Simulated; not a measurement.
# Ru2Na2O4, revPBE: a self-consistent calculation at fixed positions

Program: an electronic-structure code (development build), plane waves with its own PAW datasets. The cell is strained, with displaced atoms. It was generated, and needn't be a real material.

## Input

Lengths are in Å, energies in eV and positions fractional. Keys for the starting density, mixing and convergence are left out.

```yaml
crystal:
  lattice:
    - [4.363476, 2.473497, 0.005074]
    - [-1.494613, 2.542988, -0.00933]
    - [1.46761, 0.812453, 5.326836]
  atoms:
    - { symbol: Ru, position: [0.010242, 0.490822, 0.491395] }
    - { symbol: Ru, position: [0.508616, 0.03789, 0.480372] }
    - { symbol: Na, position: [0.023181, 0.991003, 0.994498] }
    - { symbol: Na, position: [0.515099, 0.520621, 0.992239] }
    - { symbol: O, position: [0.266743, 0.50667, 0.710176] }
    - { symbol: O, position: [0.76492, 0.993435, 0.691668] }
    - { symbol: O, position: [0.21836, 0.991533, 0.305406] }
    - { symbol: O, position: [0.739277, 0.497097, 0.281712] }
kpoints:
  mp_grid: { grid: [4, 6, 4], shift: [0.5, 0.0, 0.5] }
magnetization:
  spin_polarized: false
scf:
  occupations: { method: fermi_dirac, width: 0.0535 }
  lower_state_search: "off"
hamiltonian:
  pseudopotentials: { kind: paw }
  xc: revpbe
basis:
  ecutwfc: 420
```

## Result

- Free energy: -17016.0706 eV per cell, -2127.0088 eV per atom (its zero depends on the PAW datasets)
- Energy extrapolated to zero smearing: -17016.0234 eV per cell
- Valence electrons: 74
- k-points at the start of the run: 48
- Spin: not polarised

Electrons near each atom are the smooth valence density's integral over a sphere (radii in Å: Ru 1.40, Na 1.40, O 0.95). The spheres may overlap, only waves up to 11 Å⁻¹ are summed, and the values aren't ionic charges.

| Atom | Electrons |
|---|---|
| Ru 1 | 16.09 |
| Ru 2 | 15.94 |
| Na 3 | 8.67 |
| Na 4 | 8.61 |
| O 5 | 5.77 |
| O 6 | 5.80 |
| O 7 | 5.89 |
| O 8 | 5.82 |

Long-wave Fourier components of the smooth valence density, as the integral over the cell of the density times exp(-iG·r), in electrons:

| h k l | d, Å | Re | Im |
|---|---|---|---|
| 0 0 1 | 5.325 | -17.0 | -1.76 |
| 1 0 0 | 4.782 | 0.60 | -0.42 |
| 1 0 1 | 4.251 | 0.11 | -0.08 |
| 1 0 -1 | 3.121 | -0.81 | -0.08 |
| 0 1 0 | 2.949 | -0.23 | -1.02 |
| 1 0 2 | 2.697 | 1.68 | -1.58 |
| 0 0 2 | 2.663 | 15.6 | 3.59 |
| 0 1 -1 | 2.587 | -0.21 | 4.05 |
| 0 1 1 | 2.573 | -1.20 | 2.80 |
| 1 -1 0 | 2.525 | -2.26 | -1.49 |
| 1 1 0 | 2.496 | -1.50 | 0.52 |
| 2 0 1 | 2.478 | -3.02 | -1.92 |
| 1 -1 1 | 2.442 | 12.2 | 1.08 |
| 1 1 1 | 2.405 | 12.3 | -3.08 |

This state isn't known to be the ground state.
